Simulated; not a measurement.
# Re, a composed functional: a self-consistent calculation at fixed positions

Program: an electronic-structure code (development build), plane waves with its own PAW datasets. The system is an isolated atom, molecule or cluster in a periodic box.

## Input

Lengths are in Å, energies in eV and positions fractional. Keys for the starting density, mixing and convergence are left out.

```yaml
crystal:
  lattice:
    - [11.10542, 0.0, 0.0]
    - [0.0, 11.358794, 0.0]
    - [0.0, 0.0, 11.062518]
  atoms:
    - { symbol: Re, position: [0.5, 0.5, 0.5], spin: 5.0 }
kpoints:
  mp_grid: { grid: [1, 1, 1], shift: [0.0, 0.0, 0.0] }
magnetization:
  spin_polarized: true
scf:
  occupations: { method: fermi_dirac, width: 0.0249 }
hamiltonian:
  pseudopotentials: { kind: paw }
  xc: { exchange: { slater: 0.57, b88: 0.43 }, correlation: pbe }
basis:
  ecutwfc: 420
```

## Result

- Free energy: -10676.4766 eV per cell, -10676.4766 eV per atom (its zero depends on the PAW datasets)
- Energy extrapolated to zero smearing: -10676.4766 eV per cell
- Valence electrons: 15
- k-points at the start of the run: 1
- Spin: collinear
- Total spin moment of the cell: about 5.0 μB

Electrons near each atom are the smooth valence density's integral over a sphere (radii in Å: Re 1.40). The spheres may overlap, only waves up to 11 Å⁻¹ are summed, and the values aren't ionic charges. The spin moments are the program's own, from other spheres that don't overlap.

| Atom | Electrons | Spin moment, μB |
|---|---|---|
| Re 1 | 12.91 | 5.00 |

Long-wave Fourier components of the smooth valence density, as its integral over the cell times exp(-iG·r), in electrons:

| h k l | d, Å | Re | Im |
|---|---|---|---|
| 0 1 0 | 11.359 | -14.2 | 0.00 |
| 1 0 0 | 11.105 | -14.2 | 0.00 |
| 0 0 1 | 11.062 | -14.2 | 0.00 |
| 1 1 0 | 7.941 | 13.5 | 0.00 |
| 1 -1 0 | 7.941 | 13.5 | 0.00 |
| 0 1 1 | 7.925 | 13.5 | 0.00 |
| 0 1 -1 | 7.925 | 13.5 | 0.00 |
| 1 0 1 | 7.838 | 13.5 | 0.00 |
| 1 0 -1 | 7.838 | 13.5 | 0.00 |
| 1 1 1 | 6.451 | -12.8 | 0.00 |
| 1 1 -1 | 6.451 | -12.8 | 0.00 |
| 1 -1 1 | 6.451 | -12.8 | 0.00 |
| 1 -1 -1 | 6.451 | -12.8 | 0.00 |
| 0 2 0 | 5.679 | 12.3 | 0.00 |

This state isn't known to be the ground state.
